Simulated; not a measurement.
# Fe2Cl2O2, r2SCAN: a self-consistent calculation at fixed positions

Program: an electronic-structure code (development build), plane waves with its own PAW datasets. The cell matches entry 1010645 of the Crystallography Open Database, at 1.014 times its volume per atom.

## Input

Lengths are in Å, energies in eV and positions fractional. Keys for the starting density, mixing and convergence are left out.

```yaml
crystal:
  lattice:
    - [3.76674952, 0.0, 0.0]
    - [0.0, 7.68416901, 0.0]
    - [0.0, 0.0, 3.31473957]
  atoms:
    - { symbol: Fe, position: [0.0, 0.097, 0.5], spin: 4.0 }
    - { symbol: Fe, position: [0.5, 0.903, 0.0], spin: 4.0 }
    - { symbol: Cl, position: [0.0, 0.305, 0.0] }
    - { symbol: Cl, position: [0.5, 0.695, 0.5] }
    - { symbol: O, position: [0.0, 0.917, 0.0] }
    - { symbol: O, position: [0.5, 0.083, 0.5] }
kpoints:
  mp_grid: { grid: [5, 3, 5], shift: [0.0, 0.0, 0.0] }
magnetization:
  spin_polarized: true
scf:
  occupations: { method: fermi_dirac }
hamiltonian:
  pseudopotentials: { kind: paw }
  xc: r2scan
basis:
  ecutwfc: 500
```

## Result

- Free energy: -12278.1851 eV per cell, -2046.3642 eV per atom (its zero depends on the PAW datasets)
- Energy extrapolated to zero smearing: -12278.1494 eV per cell
- Valence electrons: 58
- k-points at the start of the run: 18
- Spin: collinear
- Total spin moment of the cell: about 9.6 μB

Electrons near each atom are the smooth valence density's integral over a sphere (radii in Å: Fe 1.40, Cl 1.28, O 0.95). The spheres may overlap, only waves up to 11 Å⁻¹ are summed, and the values aren't ionic charges. The spin moments are the program's own, from other spheres that don't overlap.

| Atom | Electrons | Spin moment, μB |
|---|---|---|
| Fe 1 | 15.93 | 3.67 |
| Fe 2 | 15.93 | 3.67 |
| Cl 3 | 6.30 | 0.24 |
| Cl 4 | 6.30 | 0.24 |
| O 5 | 5.78 | 0.42 |
| O 6 | 5.78 | 0.42 |

Long-wave Fourier components of the smooth valence density, as its integral over the cell times exp(-iG·r), in electrons:

| h k l | d, Å | Re | Im |
|---|---|---|---|
| 0 1 0 | 7.684 | 30.1 | 0.00 |
| 0 2 0 | 3.842 | 6.54 | 0.00 |
| 1 1 0 | 3.382 | 0.00 | -16.4 |
| 1 -1 0 | 3.382 | 0.00 | 16.4 |
| 0 1 1 | 3.044 | 0.00 | 10.6 |
| 0 1 -1 | 3.044 | 0.00 | 10.6 |
| 1 2 0 | 2.690 | 0.00 | -8.94 |
| 1 -2 0 | 2.690 | 0.00 | 8.94 |
| 0 3 0 | 2.561 | -0.60 | 0.00 |
| 0 2 1 | 2.510 | 0.00 | 28.9 |
| 0 2 -1 | 2.510 | 0.00 | 28.9 |
| 1 0 1 | 2.488 | -7.05 | 0.00 |
| 1 0 -1 | 2.488 | -7.05 | 0.00 |
| 1 1 1 | 2.367 | -10.8 | 0.00 |

This state isn't known to be the ground state.
